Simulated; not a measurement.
# CoC2N2S2, r2SCAN: a self-consistent calculation at fixed positions

Program: an electronic-structure code (development build), plane waves with its own PAW datasets. The cell is disordered. It was generated, and needn't be a real material.

## Input

Lengths are in Å, energies in eV and positions fractional. Keys for the starting density, mixing and convergence are left out.

```yaml
crystal:
  lattice:
    - [5.63988, -0.908143, -1.461947]
    - [-1.160417, 5.165669, 0.284217]
    - [-0.262979, 0.996524, 4.353671]
  atoms:
    - { symbol: Co, position: [0.222057, 0.834078, 0.093659] }
    - { symbol: C, position: [0.733426, 0.760558, 0.713248] }
    - { symbol: C, position: [0.646465, 0.353186, 0.068393] }
    - { symbol: "N", position: [0.810561, 0.416849, 0.595357] }
    - { symbol: "N", position: [0.480651, 0.029994, 0.642045] }
    - { symbol: S, position: [0.791744, 0.939163, 0.178844] }
    - { symbol: S, position: [0.177083, 0.303386, 0.552028] }
kpoints:
  mp_grid: { grid: [4, 4, 4], shift: [0.5, 0.5, 0.5] }
magnetization:
  spin_polarized: false
scf:
  occupations: { method: fermi_dirac }
  lower_state_search: "off"
hamiltonian:
  pseudopotentials: { kind: paw }
  xc: r2scan
basis:
  ecutwfc: 500
```

## Result

- Free energy: -8191.6223 eV per cell, -1170.2318 eV per atom (its zero depends on the PAW datasets)
- Energy extrapolated to zero smearing: -8191.4893 eV per cell
- Valence electrons: 47
- k-points at the start of the run: 32
- Spin: not polarised

Electrons near each atom are the smooth valence density's integral over a sphere (radii in Å: Co 1.39, C 1.06, N 1.02, S 1.32). The spheres may overlap, only waves up to 11 Å⁻¹ are summed, and the values aren't ionic charges.

| Atom | Electrons |
|---|---|
| Co 1 | 15.67 |
| C 2 | 3.00 |
| C 3 | 2.89 |
| N 4 | 4.16 |
| N 5 | 4.19 |
| S 6 | 4.87 |
| S 7 | 4.82 |

Long-wave Fourier components of the smooth valence density, as its integral over the cell times exp(-iG·r), in electrons:

| h k l | d, Å | Re | Im |
|---|---|---|---|
| 1 0 0 | 5.292 | 0.80 | -5.34 |
| 0 1 0 | 4.839 | 8.82 | 8.01 |
| 1 -1 0 | 4.290 | -10.7 | -9.40 |
| 0 0 1 | 4.151 | 5.96 | -3.11 |
| 1 0 -1 | 3.764 | 7.65 | -4.88 |
| 1 -1 -1 | 3.748 | -4.02 | -11.3 |
| 0 1 1 | 3.477 | 13.4 | 7.50 |
| 1 1 0 | 3.123 | 6.10 | -5.31 |
| 1 0 1 | 2.924 | -5.62 | -11.1 |
| 0 1 -1 | 2.902 | -0.07 | 15.1 |
| 2 -1 -1 | 2.762 | -16.0 | 1.18 |
| 2 -1 0 | 2.698 | -3.73 | 9.34 |
| 2 0 0 | 2.646 | -15.2 | -3.98 |
| 1 -1 1 | 2.552 | -7.94 | -3.49 |

This state isn't known to be the ground state.
